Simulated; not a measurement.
# ZrSe, a composed functional: a self-consistent calculation at fixed positions

Program: an electronic-structure code (development build), plane waves with its own PAW datasets. The cell is a known structure type with other elements put in, then strained and with its atoms displaced. It was generated, and needn't be a real material.

## Input

Lengths are in Å, energies in eV and positions fractional. Keys for the starting density, mixing and convergence are left out.

```yaml
crystal:
  lattice:
    - [-0.021907, 2.671793, 2.597562]
    - [2.765734, -0.087249, 2.662904]
    - [2.76908, 2.740481, -0.090594]
  atoms:
    - { symbol: Zr, position: [0.530503, 0.507458, 0.514608] }
    - { symbol: Se, position: [0.993679, 0.067047, 0.971733] }
kpoints:
  mp_grid: { grid: [4, 3, 3], shift: [0, 0, 0] }
magnetization:
  spin_polarized: false
scf:
  occupations: { method: fermi_dirac, width: 0.027 }
hamiltonian:
  pseudopotentials: { kind: paw }
  xc: { exchange: pbesol, correlation: pbesol, exx: { coeff: 0.083 } }
basis:
  ecutwfc: 420
```

## Result

The hybrid ran on the mesh above. Its free energy and density were then corrected to a 6×6×6 mesh, by adding the change that a PBEsol run showed between the two meshes.

- Free energy: -9565.4626 eV per cell, -4782.7313 eV per atom (its zero depends on the PAW datasets)
- Valence electrons: 28
- k-points at the start of the run: 19
- Spin: not polarised

Electrons near each atom are the smooth valence density's integral over a sphere (radii in Å: Zr 1.40, Se 1.40). The spheres may overlap, only waves up to 11 Å⁻¹ are summed, and the values aren't ionic charges.

| Atom | Electrons |
|---|---|
| Zr 1 | 10.11 |
| Se 2 | 15.38 |

Long-wave Fourier components of the smooth valence density, as its integral over the cell times exp(-iG·r), in electrons:

| h k l | d, Å | Re | Im |
|---|---|---|---|
| 0 0 1 | 3.220 | 4.84 | 2.64 |
| 0 1 0 | 3.214 | 4.00 | -4.41 |
| 1 0 0 | 3.111 | 5.11 | 1.64 |
| 1 1 1 | 3.078 | 5.11 | -0.26 |
| 0 1 1 | 2.778 | 15.3 | -3.23 |
| 1 0 1 | 2.746 | 15.0 | 0.71 |
| 1 1 0 | 2.672 | 14.2 | -4.91 |
| 0 1 -1 | 1.973 | 9.39 | -4.21 |
| 1 -1 0 | 1.960 | 9.83 | 2.97 |
| 1 1 2 | 1.946 | 10.3 | -1.41 |
| 1 0 -1 | 1.935 | 10.4 | -1.33 |
| 1 2 1 | 1.917 | 8.73 | -5.44 |
| 2 1 1 | 1.862 | 9.46 | -2.51 |
| 1 -1 1 | 1.683 | 3.11 | 4.28 |

This state isn't known to be the ground state.
